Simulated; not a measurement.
# Sc2Ce2Si2, PBE: a self-consistent calculation at fixed positions

Program: an electronic-structure code (development build), plane waves with its own PAW datasets. The cell is strained, with displaced atoms. It was generated, and needn't be a real material.

## Input

Lengths are in Å, energies in eV and positions fractional. Keys for the starting density, mixing and convergence are left out.

```yaml
crystal:
  lattice:
    - [-0.063558, 4.296233, 0.001449]
    - [4.336309, -0.063558, 0.009971]
    - [2.118058, 2.113676, -7.80231]
  atoms:
    - { symbol: Sc, position: [0.556709, 0.042821, 0.020807] }
    - { symbol: Sc, position: [0.003864, 0.459765, 0.004654] }
    - { symbol: Ce, position: [0.325873, 0.266611, 0.382757] }
    - { symbol: Ce, position: [0.649553, 0.734586, 0.666789] }
    - { symbol: Si, position: [0.137289, 0.172472, 0.749521] }
    - { symbol: Si, position: [0.900114, 0.960367, 0.244928] }
kpoints:
  mp_grid: { grid: [4, 4, 3], shift: [0.5, 0.5, 0.0] }
magnetization:
  spin_polarized: false
scf:
  occupations: { method: fermi_dirac }
  lower_state_search: "off"
hamiltonian:
  pseudopotentials: { kind: paw }
  xc: pbe
basis:
  ecutwfc: 420
```

## Result

- Free energy: -18696.4093 eV per cell, -3116.0682 eV per atom (its zero depends on the PAW datasets)
- Energy extrapolated to zero smearing: -18696.1239 eV per cell
- Valence electrons: 54
- k-points at the start of the run: 24
- Spin: not polarised

Electrons near each atom are the smooth valence density's integral over a sphere (radii in Å: Sc 1.40, Ce 1.40, Si 1.40). The spheres may overlap, only waves up to 11 Å⁻¹ are summed, and the values aren't ionic charges.

| Atom | Electrons |
|---|---|
| Sc 1 | 9.67 |
| Sc 2 | 9.73 |
| Ce 3 | 9.36 |
| Ce 4 | 9.34 |
| Si 5 | 3.37 |
| Si 6 | 3.44 |

Long-wave Fourier components of the smooth valence density, as its integral over the cell times exp(-iG·r), in electrons:

| h k l | d, Å | Re | Im |
|---|---|---|---|
| 0 0 1 | 7.808 | 7.25 | 0.40 |
| 0 1 0 | 4.182 | 1.69 | -5.64 |
| 0 1 1 | 4.172 | -7.91 | -4.45 |
| 1 0 0 | 4.142 | -3.72 | 1.66 |
| 1 0 1 | 4.140 | -0.79 | 3.41 |
| 0 0 2 | 3.904 | 8.41 | -1.78 |
| 0 1 -1 | 3.339 | 7.46 | -0.70 |
| 0 1 2 | 3.323 | 7.07 | -7.27 |
| 1 0 -1 | 3.314 | 8.45 | 4.33 |
| 1 0 2 | 3.312 | 8.89 | 1.26 |
| 1 -1 0 | 3.097 | -1.77 | 3.82 |
| 1 1 1 | 3.007 | -0.03 | 1.20 |
| 1 -1 1 | 2.881 | -19.1 | 3.86 |
| 1 -1 -1 | 2.876 | -13.9 | 0.81 |

This state isn't known to be the ground state.
